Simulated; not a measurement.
# Sb4Br4S4, a composed functional: a self-consistent calculation at fixed positions

Program: an electronic-structure code (development build), plane waves with its own PAW datasets. The cell is strained, with displaced atoms. It was generated, and needn't be a real material.

## Input

Lengths are in Å, energies in eV and positions fractional. Keys for the starting density, mixing and convergence are left out.

```yaml
crystal:
  lattice:
    - [8.273804, -0.1679, -0.036739]
    - [-0.199, 9.56926, -0.22046]
    - [-0.017658, -0.0894, 3.872561]
  atoms:
    - { symbol: Sb, position: [0.124287, 0.157376, 0.305178] }
    - { symbol: Sb, position: [0.897098, 0.86556, 0.752789] }
    - { symbol: Sb, position: [0.599428, 0.342339, 0.226769] }
    - { symbol: Sb, position: [0.337458, 0.61579, 0.714777] }
    - { symbol: Br, position: [0.509522, 0.825162, 0.270175] }
    - { symbol: Br, position: [0.458885, 0.198978, 0.714338] }
    - { symbol: Br, position: [0.988697, 0.696601, 0.240302] }
    - { symbol: Br, position: [0.986383, 0.330305, 0.694993] }
    - { symbol: S, position: [0.784736, 0.037946, 0.244563] }
    - { symbol: S, position: [0.192014, 0.977877, 0.737038] }
    - { symbol: S, position: [0.334852, 0.449942, 0.271419] }
    - { symbol: S, position: [0.67114, 0.551611, 0.882574] }
kpoints:
  mp_grid: { grid: [2, 2, 5], shift: [0.5, 0.5, 0.5] }
magnetization:
  spin_polarized: false
scf:
  occupations: { method: fermi_dirac }
  lower_state_search: "off"
hamiltonian:
  pseudopotentials: { kind: paw }
  xc: { exchange: r2scan, correlation: pbesol }
basis:
  ecutwfc: 500
```

## Result

- Free energy: -40866.2800 eV per cell, -3405.5233 eV per atom (its zero depends on the PAW datasets)
- Energy extrapolated to zero smearing: -40866.2791 eV per cell
- Valence electrons: 112
- k-points at the start of the run: 10
- Spin: not polarised

Electrons near each atom are the smooth valence density's integral over a sphere (radii in Å: Sb 1.40, Br 1.40, S 1.32). The spheres may overlap, only waves up to 11 Å⁻¹ are summed, and the values aren't ionic charges.

| Atom | Electrons |
|---|---|
| Sb 1 | 12.90 |
| Sb 2 | 12.88 |
| Sb 3 | 12.99 |
| Sb 4 | 12.90 |
| Br 5 | 6.05 |
| Br 6 | 6.25 |
| Br 7 | 6.21 |
| Br 8 | 6.18 |
| S 9 | 5.20 |
| S 10 | 5.31 |
| S 11 | 5.57 |
| S 12 | 5.22 |

Long-wave Fourier components of the smooth valence density, as its integral over the cell times exp(-iG·r), in electrons:

| h k l | d, Å | Re | Im |
|---|---|---|---|
| 0 1 0 | 9.556 | -1.01 | -3.94 |
| 1 0 0 | 8.268 | 0.32 | -4.81 |
| 1 -1 0 | 6.385 | 23.4 | -1.16 |
| 1 1 0 | 6.128 | 18.5 | 8.13 |
| 0 2 0 | 4.778 | -7.59 | 1.34 |
| 1 -2 0 | 4.213 | 20.7 | 0.01 |
| 2 0 0 | 4.134 | 7.87 | 1.05 |
| 1 2 0 | 4.064 | -24.3 | -2.13 |
| 0 0 1 | 3.869 | -4.69 | -1.07 |
| 2 -1 0 | 3.853 | 26.5 | 1.28 |
| 2 1 0 | 3.738 | -24.1 | -4.44 |
| 0 1 -1 | 3.646 | 16.6 | 3.25 |
| 0 1 1 | 3.530 | -22.3 | 2.49 |
| 1 0 -1 | 3.519 | -7.07 | 2.81 |

This state isn't known to be the ground state.
